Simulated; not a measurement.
# ZnF2, PBE: a self-consistent calculation at fixed positions

Program: an electronic-structure code (development build), plane waves with its own PAW datasets. The cell is a known structure type with other elements put in, then strained and with its atoms displaced. It was generated, and needn't be a real material.

## Input

Lengths are in Å, energies in eV and positions fractional. Keys for the starting density, mixing and convergence are left out.

```yaml
crystal:
  lattice:
    - [-0.017484, 2.513007, 2.465202]
    - [2.508825, 0.054317, 2.393401]
    - [2.539819, 2.472199, 0.023323]
  atoms:
    - { symbol: Zn, position: [0.004488, 0.981378, 0.007599] }
    - { symbol: F, position: [0.252799, 0.257688, 0.282637] }
    - { symbol: F, position: [0.764482, 0.810557, 0.698396] }
kpoints:
  mp_grid: { grid: [6, 6, 6], shift: [0.0, 0.0, 0.5] }
magnetization:
  spin_polarized: false
scf:
  occupations: { method: fermi_dirac }
  lower_state_search: "off"
hamiltonian:
  pseudopotentials: { kind: paw }
  xc: pbe
basis:
  ecutwfc: 420
```

## Result

- Free energy: -4936.3445 eV per cell, -1645.4482 eV per atom (its zero depends on the PAW datasets)
- Energy extrapolated to zero smearing: -4936.3445 eV per cell
- Valence electrons: 26
- k-points at the start of the run: 108
- Spin: not polarised

Electrons near each atom are the smooth valence density's integral over a sphere (radii in Å: Zn 1.40, F 0.96). The spheres may overlap, only waves up to 11 Å⁻¹ are summed, and the values aren't ionic charges.

| Atom | Electrons |
|---|---|
| Zn 1 | 11.42 |
| F 2 | 6.75 |
| F 3 | 6.76 |

Long-wave Fourier components of the smooth valence density, as its integral over the cell times exp(-iG·r), in electrons:

| h k l | d, Å | Re | Im |
|---|---|---|---|
| 1 0 0 | 2.904 | 8.64 | -0.25 |
| 1 1 1 | 2.877 | 8.85 | 0.19 |
| 0 0 1 | 2.838 | 5.37 | -0.55 |
| 0 1 0 | 2.791 | 9.71 | 0.57 |
| 0 1 1 | 2.533 | -2.12 | 2.06 |
| 1 0 1 | 2.464 | -1.97 | -0.62 |
| 1 1 0 | 2.416 | -1.63 | 3.16 |
| 1 1 2 | 1.771 | 12.3 | -1.01 |
| 1 0 -1 | 1.766 | 12.4 | -0.63 |
| 1 -1 0 | 1.761 | 12.5 | 0.23 |
| 2 1 1 | 1.760 | 12.4 | -1.70 |
| 1 2 1 | 1.731 | 11.7 | -1.81 |
| 0 1 -1 | 1.692 | 11.2 | -0.66 |
| 1 -1 -1 | 1.528 | 4.31 | -0.57 |

This state isn't known to be the ground state.
